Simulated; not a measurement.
# K2Zn2Sb2, PBEsol with spin-orbit coupling: a self-consistent calculation at fixed positions

Program: an electronic-structure code (development build), plane waves with its own PAW datasets. The cell is a known structure type with other elements put in, at an estimated volume, with no exact symmetry. It was generated, and needn't be a real material.

## Input

Lengths are in Å, energies in eV and positions fractional. Keys for the starting density, mixing and convergence are left out.

```yaml
crystal:
  lattice:
    - [4.59927663, -0.0295589, -0.00356676]
    - [-2.32523734, 3.94549553, 0.03863033]
    - [-0.00824895, 0.0984025, 10.6958262]
  atoms:
    - { symbol: K, position: [0.996229, 0.009646, 0.007612] }
    - { symbol: K, position: [0.99528, 0.991258, 0.500207] }
    - { symbol: Zn, position: [0.301463, 0.647957, 0.747411] }
    - { symbol: Zn, position: [0.676299, 0.368095, 0.242838] }
    - { symbol: Sb, position: [0.346239, 0.67652, 0.254319] }
    - { symbol: Sb, position: [0.677462, 0.35138, 0.764558] }
kpoints:
  mp_grid: { grid: [5, 5, 2], shift: [0.0, 0.0, 0.0] }
magnetization:
  noncollinear: true
  spin_orbit: true
scf:
  occupations: { method: fermi_dirac }
hamiltonian:
  pseudopotentials: { kind: paw_fr }
  xc: pbesol
basis:
  ecutwfc: 420
```

## Result

- Free energy: -22416.8620 eV per cell, -3736.1437 eV per atom (its zero depends on the PAW datasets)
- Energy extrapolated to zero smearing: -22416.8539 eV per cell
- Valence electrons: 72
- k-points at the start of the run: 26
- Spin: spinor wavefunctions, with every site's spin moment under 0.01 μB

Electrons near each atom are the smooth valence density's integral over a sphere (radii in Å: K 1.40, Zn 1.40, Sb 1.40). The spheres may overlap, only waves up to 11 Å⁻¹ are summed, and the values aren't ionic charges.

| Atom | Electrons |
|---|---|
| K 1 | 7.83 |
| K 2 | 7.83 |
| Zn 3 | 11.22 |
| Zn 4 | 11.21 |
| Sb 5 | 13.22 |
| Sb 6 | 13.21 |

Long-wave Fourier components of the smooth valence density, as the integral over the cell of the density times exp(-iG·r), in electrons:

| h k l | d, Å | Re | Im |
|---|---|---|---|
| 0 0 1 | 10.694 | 1.25 | -0.43 |
| 0 0 2 | 5.347 | -31.5 | 0.96 |
| 1 -1 0 | 3.992 | -6.84 | -0.84 |
| 1 0 0 | 3.947 | -5.94 | 0.65 |
| 0 1 0 | 3.930 | -11.1 | 1.57 |
| 1 -1 -1 | 3.753 | -2.54 | 1.03 |
| 1 -1 1 | 3.727 | 1.71 | -2.96 |
| 1 0 1 | 3.713 | -1.20 | 3.86 |
| 0 1 1 | 3.711 | 2.75 | -3.23 |
| 1 0 -1 | 3.693 | 0.36 | -0.71 |
| 0 1 -1 | 3.667 | -3.94 | -1.05 |
| 0 0 3 | 3.565 | -2.74 | -0.53 |
| 1 -1 -2 | 3.215 | 26.9 | 2.38 |
| 0 1 2 | 3.195 | 31.8 | -2.65 |

This state isn't known to be the ground state.
